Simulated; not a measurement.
# CaSnB2O6, PBE: a self-consistent calculation at fixed positions

Program: an electronic-structure code (development build), plane waves with its own PAW datasets. The cell is strained, with displaced atoms. It was generated, and needn't be a real material.

## Input

Lengths are in Å, energies in eV and positions fractional. Keys for the starting density, mixing and convergence are left out.

```yaml
crystal:
  lattice:
    - [2.393874, 4.185003, -0.186077]
    - [-2.50144, 4.247106, -0.19817]
    - [-2.452242, 1.191631, 5.533942]
  atoms:
    - { symbol: Ca, position: [0.00387, 0.987296, 0.005099] }
    - { symbol: Sn, position: [0.518083, 0.97596, 0.502762] }
    - { symbol: B, position: [0.23206, 0.516972, 0.737863] }
    - { symbol: B, position: [0.733636, 0.487039, 0.27232] }
    - { symbol: O, position: [0.500879, 0.204083, 0.739302] }
    - { symbol: O, position: [0.272584, 0.772341, 0.725381] }
    - { symbol: O, position: [0.917165, 0.553695, 0.731949] }
    - { symbol: O, position: [0.487913, 0.774321, 0.269048] }
    - { symbol: O, position: [0.71991, 0.215598, 0.287284] }
    - { symbol: O, position: [0.058595, 0.450653, 0.285167] }
kpoints:
  mp_grid: { grid: [5, 5, 3], shift: [0.0, 0.0, 0.0] }
magnetization:
  spin_polarized: false
scf:
  occupations: { method: gaussian, width: 0.0101 }
  lower_state_search: "off"
hamiltonian:
  pseudopotentials: { kind: paw }
  xc: pbe
basis:
  ecutwfc: 420
```

## Result

- Free energy: -11565.8547 eV per cell, -1156.5855 eV per atom (its zero depends on the PAW datasets)
- Energy extrapolated to zero smearing: -11565.8547 eV per cell
- Valence electrons: 66
- k-points at the start of the run: 38
- Spin: not polarised

Electrons near each atom are the smooth valence density's integral over a sphere (radii in Å: Ca 1.40, Sn 1.40, B 1.15, O 0.95). The spheres may overlap, only waves up to 11 Å⁻¹ are summed, and the values aren't ionic charges.

| Atom | Electrons |
|---|---|
| Ca 1 | 8.47 |
| Sn 2 | 12.62 |
| B 3 | 4.99 |
| B 4 | 5.37 |
| O 5 | 5.84 |
| O 6 | 5.89 |
| O 7 | 5.88 |
| O 8 | 5.98 |
| O 9 | 5.91 |
| O 10 | 5.78 |

Long-wave Fourier components of the smooth valence density, as the integral over the cell of the density times exp(-iG·r), in electrons:

| h k l | d, Å | Re | Im |
|---|---|---|---|
| 0 0 1 | 5.587 | -8.94 | 0.18 |
| 1 1 0 | 4.165 | -5.03 | -0.17 |
| 0 1 1 | 4.097 | -4.91 | -0.38 |
| 1 0 0 | 4.020 | -5.54 | 1.24 |
| 0 1 0 | 3.885 | 7.32 | 2.35 |
| 1 0 -1 | 3.807 | 7.60 | -1.39 |
| 1 1 1 | 3.630 | 7.40 | -0.52 |
| 1 1 -1 | 3.109 | 21.2 | 2.01 |
| 0 1 2 | 2.924 | 22.6 | -0.38 |
| 1 0 1 | 2.901 | 19.5 | -1.40 |
| 0 0 2 | 2.793 | -13.9 | 1.49 |
| 0 1 -1 | 2.702 | 1.78 | -0.66 |
| 1 0 -2 | 2.671 | 2.61 | 0.53 |
| 1 1 2 | 2.514 | 0.12 | -0.04 |

This state isn't known to be the ground state.
